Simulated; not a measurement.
# Al2S7AuP2, a composed functional: a self-consistent calculation at fixed positions

Program: an electronic-structure code (development build), plane waves with its own PAW datasets. The cell is a crystal's, with a point defect. It was generated, and needn't be a real material.

## Input

Lengths are in Å, energies in eV and positions fractional. Keys for the starting density, mixing and convergence are left out.

```yaml
crystal:
  lattice:
    - [5.554304, -0.059866, 0.003615]
    - [-0.060506, 5.570017, -0.137101]
    - [0.005832, -0.218829, 8.8718]
  atoms:
    - { symbol: Al, position: [0.502761, 0.023902, 0.5072] }
    - { symbol: S, position: [0.190374, 0.265102, 0.126878] }
    - { symbol: S, position: [0.811948, 0.734126, 0.121629] }
    - { symbol: Au, position: [0.193742, 0.740502, 0.864104] }
    - { symbol: S, position: [0.828039, 0.248407, 0.889095] }
    - { symbol: Al, position: [0.016674, 0.026325, 0.008838] }
    - { symbol: S, position: [0.744317, 0.811456, 0.617643] }
    - { symbol: S, position: [0.275097, 0.209741, 0.632017] }
    - { symbol: S, position: [0.712517, 0.201629, 0.364663] }
    - { symbol: S, position: [0.238, 0.784045, 0.37597] }
    - { symbol: P, position: [0.006585, 0.51996, 0.00449] }
    - { symbol: P, position: [0.011031, 0.00208, 0.512773] }
kpoints:
  mp_grid: { grid: [3, 3, 2], shift: [0.0, 0.5, 0.0] }
magnetization:
  spin_polarized: false
scf:
  occupations: { method: fermi_dirac }
  lower_state_search: "off"
hamiltonian:
  pseudopotentials: { kind: paw }
  xc: { exchange: { b88: 0.66, rpbe: 0.34 }, correlation: pbe }
total_charge: -1
basis:
  ecutwfc: 420
```

## Result

- Free energy: -22110.4777 eV per cell, -1842.5398 eV per atom (its zero depends on the PAW datasets)
- Energy extrapolated to zero smearing: -22110.4011 eV per cell
- Valence electrons: 78
- k-points at the start of the run: 10
- Spin: not polarised

Electrons near each atom are the smooth valence density's integral over a sphere (radii in Å: Al 1.40, S 1.32, Au 1.40, P 1.39). The spheres may overlap, only waves up to 11 Å⁻¹ are summed, and the values aren't ionic charges.

| Atom | Electrons |
|---|---|
| Al 1 | 3.66 |
| S 2 | 5.72 |
| S 3 | 5.72 |
| Au 4 | 18.24 |
| S 5 | 5.75 |
| Al 6 | 3.76 |
| S 7 | 5.64 |
| S 8 | 5.66 |
| S 9 | 5.47 |
| S 10 | 5.49 |
| P 11 | 6.29 |
| P 12 | 5.17 |

Long-wave Fourier components of the smooth valence density, as its integral over the cell times exp(-iG·r), in electrons:

| h k l | d, Å | Re | Im |
|---|---|---|---|
| 0 0 1 | 8.864 | 8.42 | 9.17 |
| 0 1 0 | 5.564 | 7.23 | 11.1 |
| 1 0 0 | 5.553 | 16.9 | -11.7 |
| 0 1 -1 | 4.821 | -2.30 | 6.31 |
| 1 0 1 | 4.707 | 20.2 | -3.68 |
| 1 0 -1 | 4.705 | 2.76 | -9.74 |
| 0 1 1 | 4.611 | -19.3 | 7.40 |
| 0 0 2 | 4.432 | 7.24 | 9.97 |
| 1 -1 0 | 3.974 | -10.8 | -3.72 |
| 1 1 0 | 3.889 | 8.62 | 6.38 |
| 1 -1 1 | 3.675 | -7.57 | -7.33 |
| 1 1 -1 | 3.607 | 5.88 | -5.60 |
| 1 -1 -1 | 3.579 | -10.5 | 5.55 |
| 0 1 -2 | 3.553 | 11.7 | -0.30 |

This state isn't known to be the ground state.
